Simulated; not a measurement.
# Si2Sb2Ta2, a composed functional: a self-consistent calculation at fixed positions

Program: an electronic-structure code (development build), plane waves with its own PAW datasets. The cell is a known structure type with other elements put in, then strained and with its atoms displaced. It was generated, and needn't be a real material.

## Input

Lengths are in Å, energies in eV and positions fractional. Keys for the starting density, mixing and convergence are left out.

```yaml
crystal:
  lattice:
    - [3.786575, -0.005912, -0.010806]
    - [-0.005912, 3.755501, 0.019567]
    - [-0.024264, 0.043937, 8.050925]
  atoms:
    - { symbol: Si, position: [0.029807, 0.00259, 0.995024] }
    - { symbol: Si, position: [0.523266, 0.484734, 0.997942] }
    - { symbol: Sb, position: [0.494565, 0.974263, 0.611237] }
    - { symbol: Sb, position: [0.997206, 0.458455, 0.403665] }
    - { symbol: Ta, position: [0.500529, 0.994728, 0.286252] }
    - { symbol: Ta, position: [0.004397, 0.502518, 0.734997] }
kpoints:
  mp_grid: { grid: [5, 5, 3], shift: [0.5, 0.0, 0.0] }
magnetization:
  spin_polarized: false
scf:
  occupations: { method: fermi_dirac }
  lower_state_search: "off"
hamiltonian:
  pseudopotentials: { kind: paw }
  xc: { exchange: r2scan, correlation: pbe }
basis:
  ecutwfc: 500
```

## Result

- Free energy: -34159.9411 eV per cell, -5693.3235 eV per atom (its zero depends on the PAW datasets)
- Energy extrapolated to zero smearing: -34159.9149 eV per cell
- Valence electrons: 64
- k-points at the start of the run: 38
- Spin: not polarised

Electrons near each atom are the smooth valence density's integral over a sphere (radii in Å: Si 1.40, Sb 1.40, Ta 1.40). The spheres may overlap, only waves up to 11 Å⁻¹ are summed, and the values aren't ionic charges.

| Atom | Electrons |
|---|---|
| Si 1 | 3.28 |
| Si 2 | 3.28 |
| Sb 3 | 13.49 |
| Sb 4 | 13.48 |
| Ta 5 | 11.20 |
| Ta 6 | 11.25 |

Long-wave Fourier components of the smooth valence density, as its integral over the cell times exp(-iG·r), in electrons:

| h k l | d, Å | Re | Im |
|---|---|---|---|
| 0 0 1 | 8.050 | -18.8 | 1.42 |
| 0 0 2 | 4.025 | -6.67 | 1.84 |
| 1 0 0 | 3.787 | 0.01 | -0.46 |
| 0 1 0 | 3.755 | 0.20 | -0.81 |
| 1 0 -1 | 3.434 | -0.11 | -2.97 |
| 1 0 1 | 3.419 | 0.99 | 3.07 |
| 0 1 1 | 3.417 | -2.99 | -2.57 |
| 0 1 -1 | 3.389 | 1.74 | 3.79 |
| 1 0 -2 | 2.766 | 1.44 | -12.1 |
| 0 1 2 | 2.761 | 2.39 | -12.7 |
| 1 0 2 | 2.750 | 0.49 | 12.3 |
| 0 1 -2 | 2.731 | -4.13 | 10.8 |
| 0 0 3 | 2.683 | 12.4 | -1.82 |
| 1 -1 0 | 2.671 | -25.7 | 2.92 |

This state isn't known to be the ground state.
